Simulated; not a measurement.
# H2Sn2Ga2Ca2, r2SCAN: a self-consistent calculation at fixed positions

Program: an electronic-structure code (development build), plane waves with its own PAW datasets. The cell is a known structure type with other elements put in, at an estimated volume, with no exact symmetry. It was generated, and needn't be a real material.

## Input

Lengths are in Å, energies in eV and positions fractional. Keys for the starting density, mixing and convergence are left out.

```yaml
crystal:
  lattice:
    - [6.6994126, 3.91470942, -0.0128871]
    - [-2.23572696, 3.91919456, 0.0086997]
    - [-0.01222726, 0.00432018, 5.00415227]
  atoms:
    - { symbol: H, position: [0.330315, 0.968521, 0.998228] }
    - { symbol: H, position: [0.843058, 0.556372, 0.984887] }
    - { symbol: Sn, position: [0.163632, 0.501867, 0.446179] }
    - { symbol: Sn, position: [0.666751, 0.988404, 0.481621] }
    - { symbol: Ga, position: [0.32789, 0.00307, 0.593881] }
    - { symbol: Ga, position: [0.845682, 0.494773, 0.627791] }
    - { symbol: Ca, position: [0.993156, 0.005626, 0.952507] }
    - { symbol: Ca, position: [0.488516, 0.494047, 0.961358] }
kpoints:
  mp_grid: { grid: [3, 4, 4], shift: [0.0, 0.5, 0.5] }
magnetization:
  spin_polarized: false
scf:
  occupations: { method: gaussian, width: 0.1464 }
  lower_state_search: "off"
hamiltonian:
  pseudopotentials: { kind: paw }
  xc: r2scan
basis:
  ecutwfc: 500
```

## Result

- Free energy: -23336.1317 eV per cell, -2917.0165 eV per atom (its zero depends on the PAW datasets)
- Energy extrapolated to zero smearing: -23336.1317 eV per cell
- Valence electrons: 76
- k-points at the start of the run: 24
- Spin: not polarised

Electrons near each atom are the smooth valence density's integral over a sphere (radii in Å: H 0.66, Sn 1.40, Ga 1.40, Ca 1.40). The spheres may overlap, only waves up to 11 Å⁻¹ are summed, and the values aren't ionic charges.

| Atom | Electrons |
|---|---|
| H 1 | 0.61 |
| H 2 | 0.64 |
| Sn 3 | 12.35 |
| Sn 4 | 12.29 |
| Ga 5 | 12.05 |
| Ga 6 | 12.14 |
| Ca 7 | 8.36 |
| Ca 8 | 8.31 |

Long-wave Fourier components of the smooth valence density, as its integral over the cell times exp(-iG·r), in electrons:

| h k l | d, Å | Re | Im |
|---|---|---|---|
| 1 0 0 | 7.759 | 1.46 | -0.86 |
| 0 0 1 | 5.004 | -22.3 | 13.4 |
| 0 1 0 | 4.512 | 0.05 | 0.30 |
| 1 0 -1 | 4.212 | 3.05 | 0.10 |
| 1 0 1 | 4.199 | -2.96 | 1.66 |
| 1 1 0 | 3.918 | -8.90 | -1.28 |
| 1 -1 0 | 3.883 | -7.83 | -0.70 |
| 2 0 0 | 3.879 | -6.68 | 3.73 |
| 0 1 1 | 3.357 | -1.23 | 0.29 |
| 0 1 -1 | 3.344 | -2.27 | -0.99 |
| 1 1 1 | 3.087 | 39.1 | -3.12 |
| 1 1 -1 | 3.082 | 12.6 | -0.95 |
| 1 -1 -1 | 3.075 | 12.1 | -1.51 |
| 2 0 -1 | 3.071 | 38.7 | 4.75 |

This state isn't known to be the ground state.
